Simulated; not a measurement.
# TiS2Li, a composed functional: a self-consistent calculation at fixed positions

Program: an electronic-structure code (development build), plane waves with its own PAW datasets. The cell is strained, with displaced atoms. It was generated, and needn't be a real material.

## Input

Lengths are in Å, energies in eV and positions fractional. Keys for the starting density, mixing and convergence are left out.

```yaml
crystal:
  lattice:
    - [3.388619, -0.009179, 0.020072]
    - [-1.702259, 2.971802, -0.013127]
    - [0.033565, -0.00597, 5.720003]
  atoms:
    - { symbol: Ti, position: [0.991213, 0.00417, 0.00817], spin: 1.0 }
    - { symbol: S, position: [0.320687, 0.662194, 0.255072] }
    - { symbol: S, position: [0.681359, 0.334785, 0.754894] }
    - { symbol: Li, position: [0.999184, 0.988254, 0.503415] }
kpoints:
  mp_grid: { grid: [4, 4, 2], shift: [0, 0, 0] }
magnetization:
  spin_polarized: true
scf:
  occupations: { method: gaussian, width: 0.1787 }
hamiltonian:
  pseudopotentials: { kind: paw }
  xc:
    exchange: pbe
    correlation: pbe
    exx: [{ coeff: 0.183, omega: 0.511 }, { coeff: 0.044 }]
basis:
  ecutwfc: 420
```

## Result

The hybrid ran on the mesh above. Its free energy and density were then corrected to a 6×6×3 mesh, by adding the change that a PBE run showed between the two meshes.

- Free energy: -4514.6963 eV per cell, -1128.6741 eV per atom (its zero depends on the PAW datasets)
- Valence electrons: 27
- k-points at the start of the run: 20
- Spin: collinear
- Total spin moment of the cell: about -0.1 μB

Electrons near each atom are the smooth valence density's integral over a sphere (radii in Å: Ti 1.40, S 1.32, Li 1.40). The spheres may overlap, only waves up to 11 Å⁻¹ are summed, and the values aren't ionic charges. The spin moments are the program's own, from other spheres that don't overlap.

| Atom | Electrons | Spin moment, μB |
|---|---|---|
| Ti 1 | 11.13 | -0.07 |
| S 2 | 5.56 | 0.00 |
| S 3 | 5.54 | 0.00 |
| Li 4 | 3.23 | 0.00 |

Long-wave Fourier components of the smooth valence density, as its integral over the cell times exp(-iG·r), in electrons:

| h k l | d, Å | Re | Im |
|---|---|---|---|
| 0 0 1 | 5.720 | 7.62 | -0.46 |
| 0 1 0 | 2.967 | 6.36 | -0.07 |
| 1 -1 0 | 2.949 | 6.10 | 0.51 |
| 1 0 0 | 2.936 | 6.81 | 0.42 |
| 0 0 2 | 2.860 | 3.79 | -0.48 |
| 0 1 -1 | 2.636 | 1.20 | -0.15 |
| 1 -1 1 | 2.634 | 8.13 | 0.20 |
| 0 1 1 | 2.632 | 8.22 | -0.68 |
| 1 0 1 | 2.622 | 1.03 | 0.20 |
| 1 -1 -1 | 2.609 | 1.29 | 0.89 |
| 1 0 -1 | 2.602 | 8.23 | 0.73 |
| 1 -1 2 | 2.065 | 7.51 | -0.37 |
| 0 1 -2 | 2.061 | 7.33 | 0.61 |
| 1 0 2 | 2.058 | 7.17 | -0.33 |

This state isn't known to be the ground state.
